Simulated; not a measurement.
# HoH2, a composed functional: a self-consistent calculation at fixed positions

Program: an electronic-structure code (development build), plane waves with its own PAW datasets. The cell is a known structure type with other elements put in, at an estimated volume. It was generated, and needn't be a real material.

## Input

Lengths are in Å, energies in eV and positions fractional. Keys for the starting density, mixing and convergence are left out.

```yaml
crystal:
  lattice:
    - [0.0, 3.557668, 0.0]
    - [3.557668, 0.0, 0.0]
    - [1.778834, 1.778834, -3.002425]
  atoms:
    - { symbol: Ho, position: [0.0, 0.0, 0.0] }
    - { symbol: H, position: [0.3957, 0.3957, 0.2086] }
    - { symbol: H, position: [0.6043, 0.6043, 0.7914] }
kpoints:
  mp_grid: { grid: [4, 4, 4], shift: [0, 0, 0] }
magnetization:
  spin_polarized: false
scf:
  occupations: { method: fermi_dirac }
hamiltonian:
  pseudopotentials: { kind: paw }
  xc:
    exchange: pbe
    correlation: pbe
    exx: { coeff: 0.386, omega: 0.285 }
basis:
  ecutwfc: 420
```

## Result

The hybrid ran on the mesh above. Its free energy and density were then corrected to a 6×6×6 mesh, by adding the change that a PBE run showed between the two meshes.

- Free energy: -11346.6977 eV per cell, -3782.2326 eV per atom (its zero depends on the PAW datasets)
- Valence electrons: 23
- Spin: not polarised

Electrons near each atom are the smooth valence density's integral over a sphere (radii in Å: Ho 1.40, H 0.66). The spheres may overlap, only waves up to 11 Å⁻¹ are summed, and the values aren't ionic charges.

| Atom | Electrons |
|---|---|
| Ho 1 | 18.68 |
| H 2 | 0.63 |
| H 3 | 0.63 |

Long-wave Fourier components of the smooth valence density, as the integral over the cell of the density times exp(-iG·r), in electrons:

| h k l | d, Å | Re | Im |
|---|---|---|---|
| 0 1 0 | 3.061 | 12.5 | 0.00 |
| 0 1 1 | 3.061 | 12.5 | 0.00 |
| 1 0 0 | 3.061 | 12.5 | 0.00 |
| 1 0 1 | 3.061 | 12.5 | 0.00 |
| 0 0 1 | 3.002 | 13.5 | 0.00 |
| 1 1 1 | 2.516 | 12.9 | 0.00 |
| 1 -1 0 | 2.516 | 12.9 | 0.00 |
| 1 1 0 | 1.928 | 9.06 | 0.00 |
| 1 1 2 | 1.928 | 9.06 | 0.00 |
| 1 -1 1 | 1.928 | 9.06 | 0.00 |
| 1 -1 -1 | 1.928 | 9.06 | 0.00 |
| 0 2 1 | 1.779 | 8.73 | 0.00 |
| 2 0 1 | 1.779 | 8.70 | 0.00 |
| 0 1 -1 | 1.744 | 8.02 | 0.00 |

A later search on this cell and these settings reached a lower state, so the state above isn't the ground state. Spin polarisation was switched off, and a magnetic state may lie much lower.
